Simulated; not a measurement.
# Si4La2, PBE: a self-consistent calculation at fixed positions

Program: an electronic-structure code (development build), plane waves with its own PAW datasets. The cell is a known structure type with other elements put in, then strained and with its atoms displaced. It was generated, and needn't be a real material.

## Input

Lengths are in Å, energies in eV and positions fractional. Keys for the starting density, mixing and convergence are left out.

```yaml
crystal:
  lattice:
    - [3.954855, 0.115164, 0.038673]
    - [1.74895, -7.628445, 0.055305]
    - [-0.038346, 0.017977, -3.973695]
  atoms:
    - { symbol: Si, position: [0.43835, 0.123332, 0.720077] }
    - { symbol: Si, position: [0.562511, 0.88704, 0.253576] }
    - { symbol: La, position: [0.072454, 0.776483, 0.764722] }
    - { symbol: La, position: [0.860042, 0.234126, 0.262298] }
    - { symbol: Si, position: [0.7707, 0.510178, 0.759027] }
    - { symbol: Si, position: [0.266934, 0.485844, 0.262447] }
kpoints:
  mp_grid: { grid: [5, 3, 5], shift: [0.0, 0.5, 0.5] }
magnetization:
  spin_polarized: false
scf:
  occupations: { method: fermi_dirac }
  lower_state_search: "off"
hamiltonian:
  pseudopotentials: { kind: paw }
  xc: pbe
basis:
  ecutwfc: 420
```

## Result

- Free energy: -15043.3198 eV per cell, -2507.2200 eV per atom (its zero depends on the PAW datasets)
- Energy extrapolated to zero smearing: -15043.2490 eV per cell
- Valence electrons: 38
- k-points at the start of the run: 38
- Spin: not polarised

Electrons near each atom are the smooth valence density's integral over a sphere (radii in Å: Si 1.40, La 1.40). The spheres may overlap, only waves up to 11 Å⁻¹ are summed, and the values aren't ionic charges.

| Atom | Electrons |
|---|---|
| Si 1 | 3.30 |
| Si 2 | 3.31 |
| La 3 | 8.51 |
| La 4 | 8.55 |
| Si 5 | 3.35 |
| Si 6 | 3.30 |

Long-wave Fourier components of the smooth valence density, as its integral over the cell times exp(-iG·r), in electrons:

| h k l | d, Å | Re | Im |
|---|---|---|---|
| 0 1 0 | 7.676 | 0.73 | -0.33 |
| 0 0 1 | 3.973 | -0.39 | -0.06 |
| 1 0 0 | 3.880 | 5.55 | 1.99 |
| 0 2 0 | 3.838 | -7.26 | 0.83 |
| 1 1 0 | 3.771 | 4.28 | 1.61 |
| 0 1 -1 | 3.543 | 8.17 | 0.86 |
| 0 1 1 | 3.514 | -8.44 | 1.33 |
| 1 -1 0 | 3.220 | -5.37 | -1.20 |
| 1 2 0 | 3.041 | -5.39 | -0.70 |
| 1 0 -1 | 2.800 | -2.88 | -1.32 |
| 0 2 -1 | 2.774 | -0.23 | 0.26 |
| 1 1 -1 | 2.765 | 3.73 | 1.23 |
| 1 0 1 | 2.753 | 3.39 | 0.93 |
| 0 2 1 | 2.747 | 0.04 | 0.31 |

This state isn't known to be the ground state.
